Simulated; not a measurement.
# Rh6Ti6, PBE: a self-consistent calculation at fixed positions

Program: an electronic-structure code (development build), plane waves with its own PAW datasets. The cell is a slab in vacuum. It was generated, and needn't be a real material.

## Input

Lengths are in Å, energies in eV and positions fractional. Keys for the starting density, mixing and convergence are left out.

```yaml
crystal:
  lattice:
    - [2.999505, 0.0, 0.0]
    - [-0.211619, 3.218323, 0.0]
    - [0.0, 0.0, 33.62983749]
  atoms:
    - { symbol: Rh, position: [0.029992, 0.999548, 0.25275174] }
    - { symbol: Rh, position: [0.061891, 0.041704, 0.34524889] }
    - { symbol: Rh, position: [0.10145, 0.078549, 0.43045608] }
    - { symbol: Rh, position: [0.077544, 0.080136, 0.52072556] }
    - { symbol: Rh, position: [0.156707, 0.124511, 0.61375155] }
    - { symbol: Rh, position: [0.178294, 0.174026, 0.70023692] }
    - { symbol: Ti, position: [0.520979, 0.513286, 0.2980789] }
    - { symbol: Ti, position: [0.587334, 0.529796, 0.39037346] }
    - { symbol: Ti, position: [0.578841, 0.55062, 0.47574093] }
    - { symbol: Ti, position: [0.58709, 0.642833, 0.56947884] }
    - { symbol: Ti, position: [0.665181, 0.658928, 0.65581369] }
    - { symbol: Ti, position: [0.656802, 0.677719, 0.74724826] }
kpoints:
  mp_grid: { grid: [6, 6, 1], shift: [0.5, 0.0, 0.0] }
magnetization:
  spin_polarized: false
scf:
  occupations: { method: fermi_dirac }
  lower_state_search: "off"
hamiltonian:
  pseudopotentials: { kind: paw }
  xc: pbe
efield:
  axis: 3
  dipole_correction: true
  amplitude: 0.155
basis:
  ecutwfc: 420
```

## Result

- Free energy: -53420.7709 eV per cell, -4451.7309 eV per atom (its zero depends on the PAW datasets)
- Energy extrapolated to zero smearing: -53420.4963 eV per cell
- Valence electrons: 174
- k-points at the start of the run: 18
- Spin: not polarised

Electrons near each atom are the smooth valence density's integral over a sphere (radii in Å: Rh 1.40, Ti 1.40). The spheres may overlap, only waves up to 11 Å⁻¹ are summed, and the values aren't ionic charges.

| Atom | Electrons |
|---|---|
| Rh 1 | 16.08 |
| Rh 2 | 16.44 |
| Rh 3 | 16.59 |
| Rh 4 | 16.40 |
| Rh 5 | 16.55 |
| Rh 6 | 16.42 |
| Ti 7 | 11.02 |
| Ti 8 | 11.31 |
| Ti 9 | 11.15 |
| Ti 10 | 11.11 |
| Ti 11 | 11.25 |
| Ti 12 | 10.75 |

Long-wave Fourier components of the smooth valence density, as its integral over the cell times exp(-iG·r), in electrons:

| h k l | d, Å | Re | Im |
|---|---|---|---|
| 0 0 1 | 33.630 | -102 | -2.60 |
| 0 0 2 | 16.815 | -12.0 | -0.26 |
| 0 0 3 | 11.210 | 32.6 | 1.09 |
| 0 0 4 | 8.408 | 8.87 | 4.31 |
| 0 0 5 | 6.726 | -13.4 | -5.68 |
| 0 0 6 | 5.605 | -11.8 | -1.32 |
| 0 0 7 | 4.804 | 7.71 | 4.23 |
| 0 0 8 | 4.204 | 12.5 | 1.93 |
| 0 0 9 | 3.737 | -6.96 | -2.31 |
| 0 0 10 | 3.363 | -7.48 | -10.5 |
| 0 1 0 | 3.218 | 20.6 | -8.03 |
| 0 1 1 | 3.204 | -12.8 | -0.44 |
| 0 1 -1 | 3.204 | -8.81 | 16.8 |
| 0 1 2 | 3.161 | -2.56 | -5.53 |

This state isn't known to be the ground state.
